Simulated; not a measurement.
# O3V2Cs2, r2SCAN +U: a self-consistent calculation at fixed positions

Program: an electronic-structure code (development build), plane waves with its own PAW datasets. The cell is a known structure type with other elements put in, at an estimated volume. It was generated, and needn't be a real material.

## Input

Lengths are in Å, energies in eV and positions fractional. Keys for the starting density, mixing and convergence are left out.

```yaml
crystal:
  lattice:
    - [2.95941576, 5.12585767, 0.0]
    - [-2.95941576, 5.12585767, 0.0]
    - [0.0, -3.41723474, 4.89540642]
  atoms:
    - { symbol: O, position: [0.0, 0.0, 0.5] }
    - { symbol: O, position: [0.5, 0.0, 0.5] }
    - { symbol: O, position: [0.0, 0.5, 0.5] }
    - { symbol: V, position: [0.2351, 0.2351, 0.7053] }
    - { symbol: V, position: [0.7649, 0.7649, 0.2947] }
    - { symbol: Cs, position: [0.0, 0.0, 0.0] }
    - { symbol: Cs, position: [0.5, 0.5, 0.5] }
kpoints:
  mp_grid: { grid: [4, 4, 4], shift: [0.0, 0.0, 0.5] }
magnetization:
  spin_polarized: true
scf:
  occupations: { method: fermi_dirac, width: 0.041 }
hamiltonian:
  pseudopotentials: { kind: paw }
  xc: r2scan
  hubbard:
    projectors: all-electron-ortho-atomic
    sites:
      - { species: V, l: d, u_eff: 5.27 }
      - { species: O, l: p, u_eff: 3.99 }
basis:
  ecutwfc: 500
```

## Result

- Free energy: -18904.9885 eV per cell, -2700.7126 eV per atom (its zero depends on the PAW datasets)
- Energy extrapolated to zero smearing: -18904.9883 eV per cell
- Valence electrons: 62
- k-points at the start of the run: 32 (the crystal's symmetry wasn't imposed)
- Spin: collinear
- Total spin moment of the cell: about -6.0 μB

Electrons near each atom are the smooth valence density's integral over a sphere (radii in Å: O 0.95, V 1.40, Cs 1.40). The spheres may overlap, only waves up to 11 Å⁻¹ are summed, and the values aren't ionic charges. The spin moments are the program's own, from other spheres that don't overlap.

| Atom | Electrons | Spin moment, μB |
|---|---|---|
| O 1 | 5.78 | 0.08 |
| O 2 | 5.78 | 0.08 |
| O 3 | 5.78 | 0.08 |
| V 4 | 12.23 | -2.04 |
| V 5 | 12.23 | -2.04 |
| Cs 6 | 6.74 | -0.04 |
| Cs 7 | 6.74 | -0.03 |

Long-wave Fourier components of the smooth valence density, as its integral over the cell times exp(-iG·r), in electrons:

| h k l | d, Å | Re | Im |
|---|---|---|---|
| 0 0 1 | 4.895 | -23.2 | 0.00 |
| 0 1 0 | 4.840 | 7.75 | 0.00 |
| 1 0 0 | 4.840 | 7.75 | 0.00 |
| 1 1 -1 | 4.840 | 7.75 | 0.00 |
| 1 1 0 | 4.203 | -14.9 | 0.00 |
| 0 1 -1 | 4.203 | -14.9 | 0.00 |
| 1 0 -1 | 4.203 | -14.9 | 0.00 |
| 0 1 1 | 2.985 | 16.6 | 0.00 |
| 1 0 1 | 2.985 | 16.6 | 0.00 |
| 1 1 -2 | 2.985 | 16.6 | 0.00 |
| 1 -1 0 | 2.959 | 17.7 | 0.00 |
| 1 2 -1 | 2.959 | 17.7 | 0.00 |
| 2 1 -1 | 2.959 | 17.7 | 0.00 |
| 1 1 1 | 2.549 | 10.6 | 0.00 |

This state isn't known to be the ground state.
